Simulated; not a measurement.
# Cu2F4, a composed functional: a self-consistent calculation at fixed positions

Program: an electronic-structure code (development build), plane waves with its own PAW datasets. The cell matches entry 1533167 of the Crystallography Open Database, at 1.018 times its volume per atom.

## Input

Lengths are in Å, energies in eV and positions fractional. Keys for the starting density, mixing and convergence are left out.

```yaml
crystal:
  lattice:
    - [3.329078, 0.0, 0.0]
    - [0.0, 4.596724, 0.0]
    - [0.541818, 0.0, 4.618676]
  atoms:
    - { symbol: Cu, position: [0.0, 0.0, 0.0] }
    - { symbol: Cu, position: [0.5, 0.5, 0.5] }
    - { symbol: F, position: [0.9607, 0.2968, 0.2951] }
    - { symbol: F, position: [0.5393, 0.7968, 0.2049] }
    - { symbol: F, position: [0.0393, 0.7032, 0.7049] }
    - { symbol: F, position: [0.4607, 0.2032, 0.7951] }
kpoints:
  mp_grid: { grid: [5, 4, 4], shift: [0.5, 0.5, 0.5] }
magnetization:
  spin_polarized: false
scf:
  occupations: { method: fermi_dirac, width: 0.0264 }
  lower_state_search: "off"
hamiltonian:
  pseudopotentials: { kind: paw }
  xc: { exchange: { pbe: 0.72, slater: 0.28 }, correlation: pbe }
basis:
  ecutwfc: 420
```

## Result

- Free energy: -16397.6800 eV per cell, -2732.9467 eV per atom (its zero depends on the PAW datasets)
- Energy extrapolated to zero smearing: -16397.6750 eV per cell
- Valence electrons: 66
- k-points at the start of the run: 20
- Spin: not polarised

Electrons near each atom are the smooth valence density's integral over a sphere (radii in Å: Cu 1.40, F 0.96). The spheres may overlap, only waves up to 11 Å⁻¹ are summed, and the values aren't ionic charges.

| Atom | Electrons |
|---|---|
| Cu 1 | 18.80 |
| Cu 2 | 18.80 |
| F 3 | 6.67 |
| F 4 | 6.67 |
| F 5 | 6.67 |
| F 6 | 6.67 |

Long-wave Fourier components of the smooth valence density, as its integral over the cell times exp(-iG·r), in electrons:

| h k l | d, Å | Re | Im |
|---|---|---|---|
| 0 1 1 | 3.258 | 31.5 | 0.00 |
| 0 1 -1 | 3.258 | 31.5 | 0.00 |
| 1 0 1 | 2.850 | 27.4 | 0.00 |
| 1 1 0 | 2.684 | 21.6 | 0.00 |
| 1 -1 0 | 2.684 | 21.6 | 0.00 |
| 1 0 -1 | 2.551 | 16.7 | 0.00 |
| 1 1 1 | 2.422 | -18.0 | 0.00 |
| 1 -1 1 | 2.422 | 18.0 | 0.00 |
| 0 0 2 | 2.309 | 9.88 | 0.00 |
| 0 2 0 | 2.298 | 10.1 | 0.00 |
| 1 1 -1 | 2.231 | 14.6 | 0.00 |
| 1 -1 -1 | 2.231 | -14.6 | 0.00 |
| 0 1 2 | 2.064 | 8.48 | 0.00 |
| 0 1 -2 | 2.064 | -8.48 | 0.00 |

This state isn't known to be the ground state.
